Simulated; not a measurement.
# Ge3CeBi2, PBE: a self-consistent calculation at fixed positions

Program: an electronic-structure code (development build), plane waves with its own PAW datasets. The cell is a known structure type with other elements put in, at an estimated volume. It was generated, and needn't be a real material.

## Input

Lengths are in Å, energies in eV and positions fractional. Keys for the starting density, mixing and convergence are left out.

```yaml
crystal:
  lattice:
    - [2.445077, 4.234995, 0.0]
    - [-2.445077, 4.234995, 0.0]
    - [0.0, 0.0, 7.789234]
  atoms:
    - { symbol: Ge, position: [0.3333, 0.3334, 0.641] }
    - { symbol: Ge, position: [0.6667, 0.6666, 0.359] }
    - { symbol: Ge, position: [0.0, 0.0, 0.5] }
    - { symbol: Ce, position: [0.0, 0.0, 0.0] }
    - { symbol: Bi, position: [0.3333, 0.3334, 0.25062] }
    - { symbol: Bi, position: [0.6667, 0.6666, 0.74938] }
kpoints:
  mp_grid: { grid: [4, 4, 3], shift: [0.0, 0.0, 0.5] }
magnetization:
  spin_polarized: false
scf:
  occupations: { method: fermi_dirac }
  lower_state_search: "off"
hamiltonian:
  pseudopotentials: { kind: paw }
  xc: pbe
basis:
  ecutwfc: 420
```

## Result

- Free energy: -44252.8746 eV per cell, -7375.4791 eV per atom (its zero depends on the PAW datasets)
- Energy extrapolated to zero smearing: -44252.6711 eV per cell
- Valence electrons: 84
- k-points at the start of the run: 17
- Spin: not polarised

Electrons near each atom are the smooth valence density's integral over a sphere (radii in Å: Ge 1.40, Ce 1.40, Bi 1.40). The spheres may overlap, only waves up to 11 Å⁻¹ are summed, and the values aren't ionic charges.

| Atom | Electrons |
|---|---|
| Ge 1 | 12.74 |
| Ge 2 | 12.74 |
| Ge 3 | 12.66 |
| Ce 4 | 9.21 |
| Bi 5 | 12.86 |
| Bi 6 | 12.86 |

Long-wave Fourier components of the smooth valence density, as its integral over the cell times exp(-iG·r), in electrons:

| h k l | d, Å | Re | Im |
|---|---|---|---|
| 0 0 1 | 7.789 | -19.5 | 0.00 |
| 0 1 0 | 4.235 | -3.59 | 0.00 |
| 1 0 0 | 4.235 | -3.56 | 0.00 |
| 1 1 0 | 4.235 | -3.56 | 0.00 |
| 0 0 2 | 3.895 | -6.79 | 0.00 |
| 0 1 1 | 3.721 | -0.06 | 0.00 |
| 0 1 -1 | 3.721 | 4.49 | 0.00 |
| 1 0 1 | 3.721 | -0.07 | 0.00 |
| 1 0 -1 | 3.721 | 4.49 | 0.00 |
| 1 1 1 | 3.721 | 4.49 | 0.00 |
| 1 1 -1 | 3.721 | -0.07 | 0.00 |
| 0 1 2 | 2.867 | 7.14 | 0.00 |
| 0 1 -2 | 2.867 | 38.7 | 0.00 |
| 1 0 2 | 2.867 | 7.12 | 0.00 |

This state isn't known to be the ground state.
